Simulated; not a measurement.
# H2O4IGd, r2SCAN: a self-consistent calculation at fixed positions

Program: an electronic-structure code (development build), plane waves with its own PAW datasets. The cell is a known structure type with other elements put in, at an estimated volume. It was generated, and needn't be a real material.

## Input

Lengths are in Å, energies in eV and positions fractional. Keys for the starting density, mixing and convergence are left out.

```yaml
crystal:
  lattice:
    - [3.52661031, 0.0, 0.0]
    - [0.0, 3.52661031, 0.0]
    - [0.0, 0.0, 8.5928841]
  atoms:
    - { symbol: H, position: [0.5, 0.5, 0.7386] }
    - { symbol: H, position: [0.5, 0.5, 0.2614] }
    - { symbol: O, position: [0.5, 0.0, 0.855] }
    - { symbol: O, position: [0.0, 0.5, 0.855] }
    - { symbol: O, position: [0.5, 0.0, 0.145] }
    - { symbol: O, position: [0.0, 0.5, 0.145] }
    - { symbol: I, position: [0.0, 0.0, 0.5] }
    - { symbol: Gd, position: [0.0, 0.0, 0.0] }
kpoints:
  mp_grid: { grid: [5, 5, 2], shift: [0.5, 0.5, 0.5] }
magnetization:
  spin_polarized: true
scf:
  occupations: { method: fermi_dirac, width: 0.141 }
hamiltonian:
  pseudopotentials: { kind: paw }
  xc: r2scan
basis:
  ecutwfc: 500
```

## Result

- Free energy: -19169.7533 eV per cell, -2396.2192 eV per atom (its zero depends on the PAW datasets)
- Energy extrapolated to zero smearing: -19169.5996 eV per cell
- Valence electrons: 61
- k-points at the start of the run: 6
- Spin: collinear
- Total spin moment of the cell: about 3.3 μB

Electrons near each atom are the smooth valence density's integral over a sphere (radii in Å: H 0.66, O 0.95, I 1.40, Gd 1.40). The spheres may overlap, only waves up to 11 Å⁻¹ are summed, and the values aren't ionic charges. The spin moments are the program's own, from other spheres that don't overlap.

| Atom | Electrons | Spin moment, μB |
|---|---|---|
| H 1 | 0.32 | 0.23 |
| H 2 | 0.32 | 0.23 |
| O 3 | 5.51 | -0.80 |
| O 4 | 5.51 | -0.80 |
| O 5 | 5.51 | -0.80 |
| O 6 | 5.51 | -0.80 |
| I 7 | 14.89 | -0.49 |
| Gd 8 | 16.42 | 6.49 |

Long-wave Fourier components of the smooth valence density, as its integral over the cell times exp(-iG·r), in electrons:

| h k l | d, Å | Re | Im |
|---|---|---|---|
| 0 0 1 | 8.593 | 14.9 | 0.00 |
| 0 0 2 | 4.296 | 19.5 | 0.00 |
| 0 1 0 | 3.527 | 22.3 | 0.00 |
| 1 0 0 | 3.527 | 22.3 | 0.00 |
| 0 1 1 | 3.263 | 0.47 | 0.00 |
| 0 1 -1 | 3.263 | 0.47 | 0.00 |
| 1 0 1 | 3.263 | 0.47 | 0.00 |
| 1 0 -1 | 3.263 | 0.47 | 0.00 |
| 0 0 3 | 2.864 | -15.1 | 0.00 |
| 0 1 2 | 2.726 | 19.5 | 0.00 |
| 0 1 -2 | 2.726 | 19.5 | 0.00 |
| 1 0 2 | 2.726 | 19.5 | 0.00 |
| 1 0 -2 | 2.726 | 19.5 | 0.00 |
| 1 1 0 | 2.494 | 2.39 | 0.00 |

This state isn't known to be the ground state.
